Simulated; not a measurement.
# Pd2SnMn, PBE0: a self-consistent calculation at fixed positions

Program: an electronic-structure code (development build), plane waves with its own PAW datasets. The cell matches entry 1539374 of the Crystallography Open Database, at 1.046 times its volume per atom.

## Input

Lengths are in Å, energies in eV and positions fractional. Keys for the starting density, mixing and convergence are left out.

```yaml
crystal:
  lattice:
    - [0.0, 3.238687, 3.238687]
    - [3.238687, 0.0, 3.238687]
    - [3.238687, 3.238687, 0.0]
  atoms:
    - { symbol: Pd, position: [0.5, 0.5, 0.5], spin: 0.7 }
    - { symbol: Sn, position: [0.75, 0.75, 0.75], spin: 0.0 }
    - { symbol: Mn, position: [0.25, 0.25, 0.25], spin: 3.15 }
    - { symbol: Pd, position: [0.0, 0.0, 0.0], spin: 0.7 }
  symmetry: { detect: false, time_reversal: true }
kpoints:
  mp_grid: { grid: [3, 3, 3], shift: [0, 0, 0] }
magnetization:
  spin_polarized: true
scf:
  occupations: { method: fermi_dirac }
hamiltonian:
  pseudopotentials: { kind: paw }
  xc: pbe0
basis:
  ecutwfc: 420
```

## Result

The hybrid ran on the mesh above. Its free energy and density were then corrected to a 5×5×5 mesh, by adding the change that a PBE run showed between the two meshes.

- Free energy: -23878.2873 eV per cell, -5969.5718 eV per atom (its zero depends on the PAW datasets)
- Valence electrons: 65
- k-points at the start of the run: 14
- Spin: collinear
- Total spin moment of the cell: about 4.3 μB

Electrons near each atom are the smooth valence density's integral over a sphere (radii in Å: Pd 1.40, Sn 1.40, Mn 1.40). The spheres may overlap, only waves up to 11 Å⁻¹ are summed, and the values aren't ionic charges. The spin moments are the program's own, from other spheres that don't overlap.

| Atom | Electrons | Spin moment, μB |
|---|---|---|
| Pd 1 | 17.41 | 0.09 |
| Sn 2 | 12.29 | -0.04 |
| Mn 3 | 13.97 | 4.49 |
| Pd 4 | 17.41 | 0.09 |

Long-wave Fourier components of the smooth valence density, as its integral over the cell times exp(-iG·r), in electrons:

| h k l | d, Å | Re | Im |
|---|---|---|---|
| 0 0 1 | 3.740 | 0.00 | -1.96 |
| 0 1 0 | 3.740 | 0.00 | -1.96 |
| 1 0 0 | 3.740 | 0.00 | -1.96 |
| 1 1 1 | 3.740 | 0.00 | 1.96 |
| 0 1 1 | 3.239 | 5.38 | 0.00 |
| 1 0 1 | 3.239 | 5.37 | 0.00 |
| 1 1 0 | 3.239 | 5.37 | 0.00 |
| 0 1 -1 | 2.290 | 32.5 | 0.00 |
| 1 0 -1 | 2.290 | 32.5 | 0.00 |
| 1 1 2 | 2.290 | 32.5 | 0.00 |
| 1 2 1 | 2.290 | 32.5 | 0.00 |
| 1 -1 0 | 2.290 | 32.5 | 0.00 |
| 2 1 1 | 2.290 | 32.5 | 0.00 |
| 0 1 2 | 1.953 | 0.00 | 2.32 |

This state isn't known to be the ground state.
